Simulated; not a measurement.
# Ge2O6Li4, r2SCAN: a self-consistent calculation at fixed positions

Program: an electronic-structure code (development build), plane waves with its own PAW datasets. The cell is disordered. It was generated, and needn't be a real material.

## Input

Lengths are in Å, energies in eV and positions fractional. Keys for the starting density, mixing and convergence are left out.

```yaml
crystal:
  lattice:
    - [5.646564, 0.751599, -0.895778]
    - [-0.130586, 4.610108, 0.00493]
    - [-0.091634, -0.331402, 5.057913]
  atoms:
    - { symbol: Ge, position: [0.199442, 0.091218, 0.290991] }
    - { symbol: Ge, position: [0.073904, 0.601828, 0.10501] }
    - { symbol: O, position: [0.827283, 0.678783, 0.739038] }
    - { symbol: O, position: [0.664777, 0.024328, 0.73392] }
    - { symbol: Li, position: [0.98157, 0.230572, 0.686695] }
    - { symbol: Li, position: [0.186645, 0.7042, 0.655492] }
    - { symbol: Li, position: [0.432506, 0.293002, 0.968305] }
    - { symbol: Li, position: [0.541361, 0.401373, 0.48622] }
    - { symbol: O, position: [0.568732, 0.879641, 0.401926] }
    - { symbol: O, position: [0.846082, 0.599033, 0.394225] }
    - { symbol: O, position: [0.407672, 0.761554, 0.085919] }
    - { symbol: O, position: [0.794125, 0.940786, 0.217766] }
kpoints:
  mp_grid: { grid: [3, 4, 4], shift: [0.5, 0.0, 0.5] }
magnetization:
  spin_polarized: false
scf:
  occupations: { method: fermi_dirac, width: 0.0398 }
  lower_state_search: "off"
hamiltonian:
  pseudopotentials: { kind: paw }
  xc: r2scan
basis:
  ecutwfc: 500
```

## Result

- Free energy: -12820.2583 eV per cell, -1068.3549 eV per atom (its zero depends on the PAW datasets)
- Energy extrapolated to zero smearing: -12820.2537 eV per cell
- Valence electrons: 76
- k-points at the start of the run: 24
- Spin: not polarised

Electrons near each atom are the smooth valence density's integral over a sphere (radii in Å: Ge 1.40, O 0.95, Li 1.40). The spheres may overlap, only waves up to 11 Å⁻¹ are summed, and the values aren't ionic charges.

| Atom | Electrons |
|---|---|
| Ge 1 | 13.01 |
| Ge 2 | 13.10 |
| O 3 | 5.47 |
| O 4 | 5.46 |
| Li 5 | 2.90 |
| Li 6 | 2.86 |
| Li 7 | 2.81 |
| Li 8 | 2.84 |
| O 9 | 5.45 |
| O 10 | 5.50 |
| O 11 | 5.57 |
| O 12 | 5.41 |

Long-wave Fourier components of the smooth valence density, as the integral over the cell of the density times exp(-iG·r), in electrons:

| h k l | d, Å | Re | Im |
|---|---|---|---|
| 1 0 0 | 5.647 | 8.40 | -0.73 |
| 0 0 1 | 4.980 | 0.37 | -18.1 |
| 0 1 0 | 4.583 | 5.45 | 14.7 |
| 1 0 -1 | 4.111 | 17.3 | -3.16 |
| 1 1 0 | 3.731 | -17.9 | 3.23 |
| 0 1 -1 | 3.453 | -9.38 | 9.74 |
| 1 0 1 | 3.446 | -8.99 | -13.4 |
| 1 -1 0 | 3.407 | -3.59 | -2.48 |
| 0 1 1 | 3.297 | -3.36 | -0.06 |
| 1 1 -1 | 3.235 | 10.5 | 5.51 |
| 1 -1 -1 | 2.911 | -5.43 | 7.10 |
| 2 0 0 | 2.823 | -3.78 | -6.77 |
| 1 1 1 | 2.787 | -3.85 | 13.7 |
| 1 -1 1 | 2.723 | -11.4 | 0.17 |

This state isn't known to be the ground state.
